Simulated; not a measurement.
# Ti2As2Te2, r2SCANh: a self-consistent calculation at fixed positions

Program: an electronic-structure code (development build), plane waves with its own PAW datasets. The cell is strained, with displaced atoms. It was generated, and needn't be a real material.

## Input

Lengths are in Å, energies in eV and positions fractional. Keys for the starting density, mixing and convergence are left out.

```yaml
crystal:
  lattice:
    - [0.01211, 5.159598, 0.057373]
    - [3.45735, 0.008243, -0.032677]
    - [1.793234, 2.514001, -6.192954]
  atoms:
    - { symbol: Ti, position: [0.114321, 0.566168, 0.785404], spin: 1.0 }
    - { symbol: Ti, position: [0.892099, 0.379944, 0.251991], spin: 1.0 }
    - { symbol: As, position: [0.262382, 0.973678, 0.009819] }
    - { symbol: As, position: [0.752101, 0.994274, 0.008439] }
    - { symbol: Te, position: [0.297251, 0.303669, 0.408295] }
    - { symbol: Te, position: [0.692249, 0.735564, 0.571093] }
kpoints:
  mp_grid: { grid: [2, 3, 2], shift: [0, 0, 0] }
magnetization:
  spin_polarized: true
scf:
  occupations: { method: fermi_dirac }
hamiltonian:
  pseudopotentials: { kind: paw }
  xc: r2scanh
basis:
  ecutwfc: 500
```

## Result

The hybrid ran on the mesh above. Its free energy and density were then corrected to a 4×5×3 mesh, by adding the change that an r2SCAN run showed between the two meshes.

- Free energy: -28729.2364 eV per cell, -4788.2061 eV per atom (its zero depends on the PAW datasets)
- Valence electrons: 86
- k-points at the start of the run: 8
- Spin: collinear, with every site's spin moment under 0.01 μB

Electrons near each atom are the smooth valence density's integral over a sphere (radii in Å: Ti 1.40, As 1.40, Te 1.40). The spheres may overlap, only waves up to 11 Å⁻¹ are summed, and the values aren't ionic charges.

| Atom | Electrons |
|---|---|
| Ti 1 | 11.05 |
| Ti 2 | 11.23 |
| As 3 | 14.35 |
| As 4 | 14.34 |
| Te 5 | 14.27 |
| Te 6 | 14.33 |

Long-wave Fourier components of the smooth valence density, as its integral over the cell times exp(-iG·r), in electrons:

| h k l | d, Å | Re | Im |
|---|---|---|---|
| 0 0 1 | 6.203 | 4.97 | -3.35 |
| 1 0 0 | 4.802 | 5.78 | -0.48 |
| 1 0 1 | 4.726 | 8.22 | -2.27 |
| 0 1 1 | 3.346 | 5.40 | 0.77 |
| 0 1 0 | 3.314 | 4.02 | 0.43 |
| 1 0 -1 | 3.263 | 5.82 | -1.32 |
| 1 0 2 | 3.192 | 2.60 | 4.53 |
| 0 0 2 | 3.102 | 16.2 | 2.36 |
| 1 1 1 | 2.878 | 4.87 | -0.89 |
| 1 -1 0 | 2.865 | 2.21 | 5.71 |
| 0 1 2 | 2.677 | 39.9 | -0.78 |
| 1 -1 -1 | 2.629 | -14.9 | -1.14 |
| 0 1 -1 | 2.628 | 34.4 | 2.49 |
| 1 1 2 | 2.614 | -13.2 | -0.65 |

This state isn't known to be the ground state.
